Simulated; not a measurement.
# Sb2V2O8, a composed functional: a self-consistent calculation at fixed positions

Program: an electronic-structure code (development build), plane waves with its own PAW datasets. The cell is a known structure type with other elements put in, at an estimated volume. It was generated, and needn't be a real material.

## Input

Lengths are in Å, energies in eV and positions fractional. Keys for the starting density, mixing and convergence are left out.

```yaml
crystal:
  lattice:
    - [-0.034493, 5.0162, 0.0]
    - [2.555242, 2.5081, 5.775002]
    - [2.555242, 2.5081, -5.775002]
  atoms:
    - { symbol: Sb, position: [0.25, 0.6363, 0.3637] }
    - { symbol: Sb, position: [0.75, 0.3637, 0.6363] }
    - { symbol: V, position: [0.25, 0.139, 0.861] }
    - { symbol: V, position: [0.75, 0.861, 0.139] }
    - { symbol: O, position: [0.3584, 0.3617, 0.9411] }
    - { symbol: O, position: [0.1416, 0.0589, 0.6383] }
    - { symbol: O, position: [0.6416, 0.6383, 0.0589] }
    - { symbol: O, position: [0.8584, 0.9411, 0.3617] }
    - { symbol: O, position: [0.1179, 0.7108, 0.8146] }
    - { symbol: O, position: [0.3821, 0.1854, 0.2892] }
    - { symbol: O, position: [0.8821, 0.2892, 0.1854] }
    - { symbol: O, position: [0.6179, 0.8146, 0.7108] }
kpoints:
  mp_grid: { grid: [5, 4, 4], shift: [0.5, 0.5, 0.5] }
magnetization:
  spin_polarized: false
scf:
  occupations: { method: methfessel_paxton, width: 0.0854 }
  lower_state_search: "off"
hamiltonian:
  pseudopotentials: { kind: paw }
  xc: { exchange: { slater: 0.77, rpbe: 0.23 }, correlation: vwn5 }
basis:
  ecutwfc: 420
```

## Result

- Free energy: -23015.1054 eV per cell, -1917.9255 eV per atom (its zero depends on the PAW datasets)
- Energy extrapolated to zero smearing: -23015.1054 eV per cell
- Valence electrons: 104
- k-points at the start of the run: 26
- Spin: not polarised

Electrons near each atom are the smooth valence density's integral over a sphere (radii in Å: Sb 1.40, V 1.40, O 0.95). The spheres may overlap, only waves up to 11 Å⁻¹ are summed, and the values aren't ionic charges.

| Atom | Electrons |
|---|---|
| Sb 1 | 12.75 |
| Sb 2 | 12.75 |
| V 3 | 14.70 |
| V 4 | 14.70 |
| O 5 | 5.74 |
| O 6 | 5.74 |
| O 7 | 5.74 |
| O 8 | 5.74 |
| O 9 | 5.64 |
| O 10 | 5.64 |
| O 11 | 5.64 |
| O 12 | 5.64 |

Long-wave Fourier components of the smooth valence density, as the integral over the cell of the density times exp(-iG·r), in electrons:

| h k l | d, Å | Re | Im |
|---|---|---|---|
| 0 1 -1 | 5.775 | -9.09 | 0.00 |
| 0 0 1 | 4.700 | 3.04 | 0.00 |
| 0 1 0 | 4.700 | 3.04 | 0.00 |
| 1 0 1 | 4.601 | 2.02 | 0.00 |
| 1 1 0 | 4.601 | -2.02 | 0.00 |
| 0 2 -1 | 3.083 | -5.84 | 0.00 |
| 0 1 -2 | 3.083 | -5.84 | 0.00 |
| 1 -1 1 | 3.058 | 33.1 | 0.00 |
| 1 1 -1 | 3.058 | -33.1 | 0.00 |
| 1 2 -1 | 3.054 | -9.67 | 0.00 |
| 1 -1 2 | 3.054 | 9.67 | 0.00 |
| 1 2 0 | 3.042 | -35.0 | 0.00 |
| 1 0 2 | 3.042 | 35.0 | 0.00 |
| 0 2 -2 | 2.888 | -17.3 | 0.00 |

This state isn't known to be the ground state.
